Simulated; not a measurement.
# P2Mn2S6, r2SCAN: a self-consistent calculation at fixed positions

Program: an electronic-structure code (development build), plane waves with its own PAW datasets. The cell is a known structure type with other elements put in, at an estimated volume. It was generated, and needn't be a real material.

## Input

Lengths are in Å, energies in eV and positions fractional. Keys for the starting density, mixing and convergence are left out.

```yaml
crystal:
  lattice:
    - [5.93023126, 0.0, 0.0]
    - [-2.96511563, 5.13573182, 0.0]
    - [-2.96511563, 1.71191028, 6.24733029]
  atoms:
    - { symbol: P, position: [0.5569, 0.4431, 0.6707] }
    - { symbol: Mn, position: [0.8313, 0.1687, 0.4939] }
    - { symbol: Mn, position: [0.1658, 0.8342, 0.4974] }
    - { symbol: S, position: [0.5697, 0.0582, 0.7438] }
    - { symbol: S, position: [0.9418, 0.7677, 0.7438] }
    - { symbol: S, position: [0.2323, 0.4303, 0.7438] }
    - { symbol: P, position: [0.4437, 0.5563, 0.3311] }
    - { symbol: S, position: [0.4115, 0.917, 0.24] }
    - { symbol: S, position: [0.083, 0.2545, 0.24] }
    - { symbol: S, position: [0.7455, 0.5885, 0.24] }
kpoints:
  mp_grid: { grid: [4, 4, 3], shift: [0.5, 0.5, 0.5] }
magnetization:
  spin_polarized: false
scf:
  occupations: { method: fermi_dirac }
  lower_state_search: "off"
hamiltonian:
  pseudopotentials: { kind: paw }
  xc: r2scan
basis:
  ecutwfc: 500
```

## Result

- Free energy: -14762.7901 eV per cell, -1476.2790 eV per atom (its zero depends on the PAW datasets)
- Energy extrapolated to zero smearing: -14762.6106 eV per cell
- Valence electrons: 76
- k-points at the start of the run: 24
- Spin: not polarised

Electrons near each atom are the smooth valence density's integral over a sphere (radii in Å: P 1.39, Mn 1.40, S 1.32). The spheres may overlap, only waves up to 11 Å⁻¹ are summed, and the values aren't ionic charges.

| Atom | Electrons |
|---|---|
| P 1 | 5.13 |
| Mn 2 | 14.26 |
| Mn 3 | 14.40 |
| S 4 | 5.36 |
| S 5 | 5.36 |
| S 6 | 5.36 |
| P 7 | 5.55 |
| S 8 | 5.45 |
| S 9 | 5.45 |
| S 10 | 5.45 |

Long-wave Fourier components of the smooth valence density, as the integral over the cell of the density times exp(-iG·r), in electrons:

| h k l | d, Å | Re | Im |
|---|---|---|---|
| 0 0 1 | 6.247 | -30.4 | -0.73 |
| 0 1 0 | 4.953 | 7.25 | 0.94 |
| 1 0 0 | 4.953 | 7.25 | -0.94 |
| 1 -1 -1 | 4.953 | 7.25 | 0.94 |
| 0 1 1 | 4.504 | -8.87 | 0.37 |
| 1 0 -1 | 4.504 | -8.87 | -0.37 |
| 1 -1 0 | 4.504 | -8.87 | 0.37 |
| 0 1 -1 | 3.461 | -9.63 | -0.14 |
| 1 0 1 | 3.461 | -9.63 | 0.14 |
| 1 -1 -2 | 3.461 | -9.63 | -0.14 |
| 0 0 2 | 3.124 | 3.20 | -0.52 |
| 0 1 2 | 3.028 | 11.1 | -0.16 |
| 1 0 -2 | 3.028 | 11.1 | 0.16 |
| 1 -1 1 | 3.028 | 11.1 | -0.16 |

This state isn't known to be the ground state. Spin polarisation was switched off, and a magnetic state may lie much lower.
